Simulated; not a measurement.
# Cu2S7SeK4Nb2, r2SCAN: a self-consistent calculation at fixed positions

Program: an electronic-structure code (development build), plane waves with its own PAW datasets. The cell is a crystal's, with a point defect. It was generated, and needn't be a real material.

## Input

Lengths are in Å, energies in eV and positions fractional. Keys for the starting density, mixing and convergence are left out.

```yaml
crystal:
  lattice:
    - [-5.619565, 0.02443, -0.025134]
    - [2.861819, 0.111478, 11.365928]
    - [2.781061, 6.280804, 0.082806]
  atoms:
    - { symbol: Cu, position: [0.632818, 0.256306, 0.260964] }
    - { symbol: Cu, position: [0.384279, 0.746419, 0.771059] }
    - { symbol: S, position: [0.324135, 0.360726, 0.055545] }
    - { symbol: Se, position: [0.062476, 0.367976, 0.433074] }
    - { symbol: S, position: [0.409346, 0.14397, 0.442729] }
    - { symbol: S, position: [0.724095, 0.14146, 0.054631] }
    - { symbol: S, position: [0.675394, 0.631541, 0.960431] }
    - { symbol: S, position: [0.966514, 0.626981, 0.562784] }
    - { symbol: S, position: [0.573686, 0.866468, 0.532956] }
    - { symbol: S, position: [0.246553, 0.868315, 0.954648] }
    - { symbol: K, position: [0.270678, 0.620262, 0.242503] }
    - { symbol: K, position: [0.908486, 0.88424, 0.210488] }
    - { symbol: K, position: [0.716083, 0.400262, 0.76248] }
    - { symbol: K, position: [0.070064, 0.119057, 0.760855] }
    - { symbol: Nb, position: [0.108297, 0.235905, 0.228512] }
    - { symbol: Nb, position: [0.893442, 0.737645, 0.759872] }
kpoints:
  mp_grid: { grid: [4, 2, 3], shift: [0.5, 0.5, 0.5] }
magnetization:
  spin_polarized: false
scf:
  occupations: { method: fermi_dirac }
  lower_state_search: "off"
hamiltonian:
  pseudopotentials: { kind: paw }
  xc: r2scan
total_charge: -1
basis:
  ecutwfc: 500
```

## Result

- Free energy: -40388.3456 eV per cell, -2524.2716 eV per atom (its zero depends on the PAW datasets)
- Energy extrapolated to zero smearing: -40388.2321 eV per cell
- Valence electrons: 159
- k-points at the start of the run: 12
- Spin: not polarised

Electrons near each atom are the smooth valence density's integral over a sphere (radii in Å: Cu 1.40, S 1.32, Se 1.40, K 1.40, Nb 1.40). The spheres may overlap, only waves up to 11 Å⁻¹ are summed, and the values aren't ionic charges.

| Atom | Electrons |
|---|---|
| Cu 1 | 18.98 |
| Cu 2 | 18.72 |
| S 3 | 5.56 |
| Se 4 | 15.32 |
| S 5 | 5.61 |
| S 6 | 5.69 |
| S 7 | 5.52 |
| S 8 | 5.54 |
| S 9 | 5.30 |
| S 10 | 5.52 |
| K 11 | 7.85 |
| K 12 | 7.83 |
| K 13 | 7.85 |
| K 14 | 7.84 |
| Nb 15 | 12.21 |
| Nb 16 | 11.81 |

Long-wave Fourier components of the smooth valence density, as its integral over the cell times exp(-iG·r), in electrons:

| h k l | d, Å | Re | Im |
|---|---|---|---|
| 0 1 0 | 11.351 | -8.70 | -7.26 |
| 0 0 1 | 6.292 | -1.85 | -5.35 |
| 0 2 0 | 5.676 | -57.2 | 6.34 |
| 0 1 1 | 5.555 | -41.7 | 10.2 |
| 0 1 -1 | 5.452 | 55.1 | 9.24 |
| 1 0 0 | 5.021 | 5.56 | -2.92 |
| 1 -1 0 | 5.020 | -11.4 | 8.22 |
| 1 -1 -1 | 5.007 | 6.18 | -8.87 |
| 1 0 -1 | 4.970 | -11.4 | 5.86 |
| 1 -2 -1 | 4.271 | 21.1 | 8.39 |
| 0 2 1 | 4.261 | 4.39 | -5.21 |
| 1 1 0 | 4.258 | 6.03 | -5.54 |
| 1 -2 0 | 4.255 | 13.4 | -3.63 |
| 1 1 -1 | 4.203 | -5.56 | -0.84 |

This state isn't known to be the ground state.
